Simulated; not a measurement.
# F4N12Ca12, a composed functional: a self-consistent calculation at fixed positions

Program: an electronic-structure code (development build), plane waves with its own PAW datasets. The cell is a slab in vacuum. It was generated, and needn't be a real material.

## Input

Lengths are in Å, energies in eV and positions fractional. Keys for the starting density, mixing and convergence are left out.

```yaml
crystal:
  lattice:
    - [6.548913, 0.0, 0.0]
    - [-1.304888, 6.483049, 0.0]
    - [0.0, 0.0, 24.80192062]
  atoms:
    - { symbol: F, position: [0.311202, 0.663357, 0.44493809] }
    - { symbol: F, position: [0.287259, 0.66814, 0.65346334] }
    - { symbol: F, position: [0.686423, 0.265544, 0.3511752] }
    - { symbol: F, position: [0.697777, 0.292384, 0.55090235] }
    - { symbol: "N", position: [0.16277, 0.859887, 0.45533333] }
    - { symbol: "N", position: [0.124155, 0.829034, 0.65395615] }
    - { symbol: "N", position: [0.852545, 0.084397, 0.36044496] }
    - { symbol: "N", position: [0.870129, 0.086977, 0.55349649] }
    - { symbol: "N", position: [0.175762, 0.425262, 0.45296039] }
    - { symbol: "N", position: [0.174535, 0.403374, 0.65149944] }
    - { symbol: "N", position: [0.851303, 0.548895, 0.35545674] }
    - { symbol: "N", position: [0.820275, 0.552006, 0.54786746] }
    - { symbol: "N", position: [0.388536, 0.172322, 0.34887545] }
    - { symbol: "N", position: [0.447878, 0.16312, 0.55910925] }
    - { symbol: "N", position: [0.582242, 0.808571, 0.45361258] }
    - { symbol: "N", position: [0.571683, 0.795426, 0.65330639] }
    - { symbol: Ca, position: [0.141027, 0.90959, 0.34923895] }
    - { symbol: Ca, position: [0.13832, 0.89216, 0.54053558] }
    - { symbol: Ca, position: [0.88235, 0.099226, 0.45185361] }
    - { symbol: Ca, position: [0.927422, 0.111348, 0.65197517] }
    - { symbol: Ca, position: [0.601527, 0.792032, 0.34271539] }
    - { symbol: Ca, position: [0.603069, 0.798051, 0.54604587] }
    - { symbol: Ca, position: [0.385996, 0.160741, 0.45000681] }
    - { symbol: Ca, position: [0.393003, 0.149101, 0.65728461] }
    - { symbol: Ca, position: [0.847062, 0.600379, 0.44828525] }
    - { symbol: Ca, position: [0.84334, 0.536819, 0.64797256] }
    - { symbol: Ca, position: [0.184288, 0.385695, 0.35633256] }
    - { symbol: Ca, position: [0.136466, 0.408801, 0.55377786] }
kpoints:
  mp_grid: { grid: [3, 3, 1], shift: [0.5, 0.5, 0.0] }
magnetization:
  spin_polarized: false
scf:
  occupations: { method: fermi_dirac }
  lower_state_search: "off"
hamiltonian:
  pseudopotentials: { kind: paw }
  xc:
    exchange: { pbe: { weight: 1.0, kappa: 0.995, mu: 0.1299 } }
    correlation: pbesol
efield:
  axis: 3
  dipole_correction: true
basis:
  ecutwfc: 420
```

## Result

- Free energy: -29293.4824 eV per cell, -1046.1958 eV per atom (its zero depends on the PAW datasets)
- Energy extrapolated to zero smearing: -29293.3598 eV per cell
- Valence electrons: 208
- k-points at the start of the run: 5
- Spin: not polarised

Electrons near each atom are the smooth valence density's integral over a sphere (radii in Å: F 0.96, N 1.02, Ca 1.40). The spheres may overlap, only waves up to 11 Å⁻¹ are summed, and the values aren't ionic charges.

| Atom | Electrons |
|---|---|
| F 1 | 6.58 |
| F 2 | 6.56 |
| F 3 | 6.49 |
| F 4 | 6.57 |
| N 5 | 4.72 |
| N 6 | 4.59 |
| N 7 | 4.60 |
| N 8 | 4.62 |
| N 9 | 4.67 |
| N 10 | 4.64 |
| N 11 | 4.47 |
| N 12 | 4.64 |
| N 13 | 4.63 |
| N 14 | 4.55 |
| N 15 | 4.58 |
| N 16 | 4.39 |
| Ca 17 | 8.70 |
| Ca 18 | 8.77 |
| Ca 19 | 8.66 |
| Ca 20 | 8.62 |
| Ca 21 | 8.50 |
| Ca 22 | 8.70 |
| Ca 23 | 8.68 |
| Ca 24 | 8.54 |
| Ca 25 | 8.70 |
| Ca 26 | 8.56 |
| Ca 27 | 8.72 |
| Ca 28 | 8.63 |

Long-wave Fourier components of the smooth valence density, as its integral over the cell times exp(-iG·r), in electrons:

| h k l | d, Å | Re | Im |
|---|---|---|---|
| 0 0 1 | 24.802 | -158 | 0.70 |
| 0 0 2 | 12.401 | 49.9 | 0.90 |
| 0 0 3 | 8.267 | 34.5 | -3.68 |
| 0 1 0 | 6.483 | 8.02 | -1.24 |
| 1 0 0 | 6.420 | 12.8 | -5.24 |
| 0 1 1 | 6.272 | -7.53 | -3.05 |
| 0 1 -1 | 6.272 | -4.09 | 3.59 |
| 1 0 1 | 6.215 | -6.60 | 6.07 |
| 1 0 -1 | 6.215 | -14.2 | -0.54 |
| 0 0 4 | 6.200 | -43.6 | 4.12 |
| 0 1 2 | 5.745 | 2.21 | 6.11 |
| 0 1 -2 | 5.745 | 0.90 | -1.56 |
| 1 0 2 | 5.701 | 3.32 | -1.11 |
| 1 0 -2 | 5.701 | 5.89 | 5.49 |

This state isn't known to be the ground state.
